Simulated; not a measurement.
# Pd4Sb4Se4, PBE with spin-orbit coupling: a self-consistent calculation at fixed positions

Program: an electronic-structure code (development build), plane waves with its own PAW datasets. The cell is strained, with displaced atoms. It was generated, and needn't be a real material.

## Input

Lengths are in Å, energies in eV and positions fractional. Keys for the starting density, mixing and convergence are left out.

```yaml
crystal:
  lattice:
    - [6.485687, -0.011437, -0.162883]
    - [-0.011437, 6.240575, 0.038059]
    - [-0.162883, 0.038059, 6.295184]
  atoms:
    - { symbol: Pd, position: [0.238642, 0.756362, 0.235449] }
    - { symbol: Pd, position: [0.198417, 0.240367, 0.778104] }
    - { symbol: Pd, position: [0.732801, 0.73528, 0.725543] }
    - { symbol: Pd, position: [0.724889, 0.216907, 0.25503] }
    - { symbol: Sb, position: [0.146019, 0.097645, 0.14399] }
    - { symbol: Sb, position: [0.370068, 0.848447, 0.679811] }
    - { symbol: Sb, position: [0.618361, 0.370316, 0.892716] }
    - { symbol: Sb, position: [0.870626, 0.623801, 0.382902] }
    - { symbol: Se, position: [0.626122, 0.851344, 0.107936] }
    - { symbol: Se, position: [0.875931, 0.152678, 0.650952] }
    - { symbol: Se, position: [0.138247, 0.597982, 0.876751] }
    - { symbol: Se, position: [0.367211, 0.360639, 0.382016] }
kpoints:
  mp_grid: { grid: [3, 3, 3], shift: [0.0, 0.0, 0.0] }
magnetization:
  noncollinear: true
  spin_orbit: true
scf:
  occupations: { method: fermi_dirac }
hamiltonian:
  pseudopotentials: { kind: paw_fr }
  xc: pbe
basis:
  ecutwfc: 420
```

## Result

- Free energy: -75726.2823 eV per cell, -6310.5235 eV per atom (its zero depends on the PAW datasets)
- Energy extrapolated to zero smearing: -75726.1870 eV per cell
- Valence electrons: 196
- k-points at the start of the run: 14
- Spin: spinor wavefunctions, with every site's spin moment under 0.01 μB

Electrons near each atom are the smooth valence density's integral over a sphere (radii in Å: Pd 1.40, Sb 1.40, Se 1.40). The spheres may overlap, only waves up to 11 Å⁻¹ are summed, and the values aren't ionic charges.

| Atom | Electrons |
|---|---|
| Pd 1 | 17.55 |
| Pd 2 | 17.63 |
| Pd 3 | 17.51 |
| Pd 4 | 17.37 |
| Sb 5 | 13.33 |
| Sb 6 | 13.16 |
| Sb 7 | 13.10 |
| Sb 8 | 13.11 |
| Se 9 | 15.05 |
| Se 10 | 15.17 |
| Se 11 | 15.20 |
| Se 12 | 14.99 |

Long-wave Fourier components of the smooth valence density, as its integral over the cell times exp(-iG·r), in electrons:

| h k l | d, Å | Re | Im |
|---|---|---|---|
| 1 0 0 | 6.479 | 0.14 | -2.23 |
| 0 0 1 | 6.289 | 6.78 | 3.52 |
| 0 1 0 | 6.240 | -0.70 | 0.07 |
| 1 0 -1 | 4.632 | -2.69 | -13.4 |
| 1 -1 0 | 4.502 | -0.18 | 7.18 |
| 1 1 0 | 4.488 | 0.06 | -2.96 |
| 0 1 1 | 4.456 | 3.86 | -1.47 |
| 0 1 -1 | 4.403 | 2.94 | 9.37 |
| 1 0 1 | 4.402 | -4.41 | -0.04 |
| 1 -1 -1 | 3.739 | 8.35 | -13.9 |
| 1 1 -1 | 3.700 | -13.7 | 16.4 |
| 1 1 1 | 3.608 | 13.0 | -20.2 |
| 1 -1 1 | 3.587 | -18.1 | 18.4 |
| 2 0 0 | 3.240 | -51.6 | -15.3 |

This state isn't known to be the ground state.
